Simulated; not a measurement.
# Mg2Sb2Sr, LDA with spin-orbit coupling: a self-consistent calculation at fixed positions

Program: an electronic-structure code (development build), plane waves with its own PAW datasets. The cell matches entry 7221201 of the Crystallography Open Database, at 1.034 times its volume per atom.

## Input

Lengths are in Å, energies in eV and positions fractional. Keys for the starting density, mixing and convergence are left out.

```yaml
crystal:
  lattice:
    - [4.753329, 0.0, 0.0]
    - [-2.376664, 4.116504, 0.0]
    - [0.0, 0.0, 7.918843]
  atoms:
    - { symbol: Mg, position: [0.3333, 0.6667, 0.6286] }
    - { symbol: Mg, position: [0.6667, 0.3333, 0.3714] }
    - { symbol: Sb, position: [0.3333, 0.6667, 0.2571] }
    - { symbol: Sb, position: [0.6667, 0.3333, 0.7429] }
    - { symbol: Sr, position: [0.0, 0.0, 0.0] }
kpoints:
  mp_grid: { grid: [5, 5, 3], shift: [0.0, 0.0, 0.5] }
magnetization:
  noncollinear: true
  spin_orbit: true
scf:
  occupations: { method: gaussian, width: 0.014 }
hamiltonian:
  pseudopotentials: { kind: paw_fr }
  xc: lda
basis:
  ecutwfc: 420
```

## Result

- Free energy: -19928.3850 eV per cell, -3985.6770 eV per atom (its zero depends on the PAW datasets)
- Energy extrapolated to zero smearing: -19928.3850 eV per cell
- Valence electrons: 60
- k-points at the start of the run: 24
- Spin: spinor wavefunctions, with every site's spin moment under 0.01 μB

Electrons near each atom are the smooth valence density's integral over a sphere (radii in Å: Mg 1.40, Sb 1.40, Sr 1.40). The spheres may overlap, only waves up to 11 Å⁻¹ are summed, and the values aren't ionic charges.

| Atom | Electrons |
|---|---|
| Mg 1 | 8.86 |
| Mg 2 | 8.86 |
| Sb 3 | 13.27 |
| Sb 4 | 13.27 |
| Sr 5 | 7.98 |

Long-wave Fourier components of the smooth valence density, as its integral over the cell times exp(-iG·r), in electrons:

| h k l | d, Å | Re | Im |
|---|---|---|---|
| 0 0 1 | 7.919 | -5.45 | 0.00 |
| 0 1 0 | 4.117 | -12.9 | 0.00 |
| 1 0 0 | 4.117 | -12.9 | 0.00 |
| 1 -1 0 | 4.117 | -12.9 | 0.00 |
| 0 0 2 | 3.959 | -16.4 | 0.00 |
| 0 1 1 | 3.652 | 19.8 | 0.00 |
| 0 1 -1 | 3.652 | 2.98 | 0.00 |
| 1 0 1 | 3.652 | 2.98 | 0.00 |
| 1 0 -1 | 3.652 | 19.8 | 0.00 |
| 1 -1 1 | 3.652 | 19.8 | 0.00 |
| 1 -1 -1 | 3.652 | 2.99 | 0.00 |
| 0 1 2 | 2.854 | 23.8 | 0.00 |
| 0 1 -2 | 2.854 | 2.49 | 0.00 |
| 1 0 2 | 2.854 | 2.49 | 0.00 |

This state isn't known to be the ground state.
